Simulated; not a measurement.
# Pd5Sr, r2SCAN: a self-consistent calculation at fixed positions

Program: an electronic-structure code (development build), plane waves with its own PAW datasets. The cell is a known structure type with other elements put in, then strained and with its atoms displaced. It was generated, and needn't be a real material.

## Input

Lengths are in Å, energies in eV and positions fractional. Keys for the starting density, mixing and convergence are left out.

```yaml
crystal:
  lattice:
    - [2.699841, 4.722076, -0.03932]
    - [-2.698746, 4.721444, -0.012614]
    - [-0.021317, -0.023935, 4.390766]
  atoms:
    - { symbol: Pd, position: [0.46213, 0.261722, 0.956492] }
    - { symbol: Pd, position: [0.595779, 0.738658, 0.036827] }
    - { symbol: Sr, position: [0.031686, 0.972705, 0.972291] }
    - { symbol: Pd, position: [0.561585, 0.518641, 0.467769] }
    - { symbol: Pd, position: [0.451564, 0.023798, 0.502462] }
    - { symbol: Pd, position: [0.055669, 0.422085, 0.488962] }
kpoints:
  mp_grid: { grid: [4, 4, 4], shift: [0.0, 0.5, 0.5] }
magnetization:
  spin_polarized: false
scf:
  occupations: { method: fermi_dirac }
  lower_state_search: "off"
hamiltonian:
  pseudopotentials: { kind: paw }
  xc: r2scan
basis:
  ecutwfc: 500
```

## Result

- Free energy: -38482.4595 eV per cell, -6413.7433 eV per atom (its zero depends on the PAW datasets)
- Energy extrapolated to zero smearing: -38482.3493 eV per cell
- Valence electrons: 100
- k-points at the start of the run: 32
- Spin: not polarised

Electrons near each atom are the smooth valence density's integral over a sphere (radii in Å: Pd 1.40, Sr 1.40). The spheres may overlap, only waves up to 11 Å⁻¹ are summed, and the values aren't ionic charges.

| Atom | Electrons |
|---|---|
| Pd 1 | 17.51 |
| Pd 2 | 17.65 |
| Sr 3 | 8.15 |
| Pd 4 | 17.58 |
| Pd 5 | 17.93 |
| Pd 6 | 17.62 |

Long-wave Fourier components of the smooth valence density, as its integral over the cell times exp(-iG·r), in electrons:

| h k l | d, Å | Re | Im |
|---|---|---|---|
| 1 1 0 | 4.721 | -19.6 | -9.96 |
| 1 0 0 | 4.687 | -34.1 | -0.38 |
| 0 1 0 | 4.686 | -8.64 | -6.34 |
| 0 0 1 | 4.390 | -8.56 | -1.96 |
| 1 1 -1 | 3.233 | 17.7 | 10.4 |
| 1 0 -1 | 3.227 | -8.51 | 5.11 |
| 0 1 1 | 3.209 | 19.7 | 11.3 |
| 0 1 -1 | 3.199 | 7.86 | 2.94 |
| 1 1 1 | 3.198 | 3.67 | 10.9 |
| 1 0 1 | 3.182 | -2.00 | 7.55 |
| 2 1 0 | 2.719 | 9.99 | 9.13 |
| 1 2 0 | 2.719 | 13.6 | 9.32 |
| 1 -1 0 | 2.699 | 6.99 | -2.73 |
| 2 2 0 | 2.361 | 12.5 | 2.39 |

This state isn't known to be the ground state.
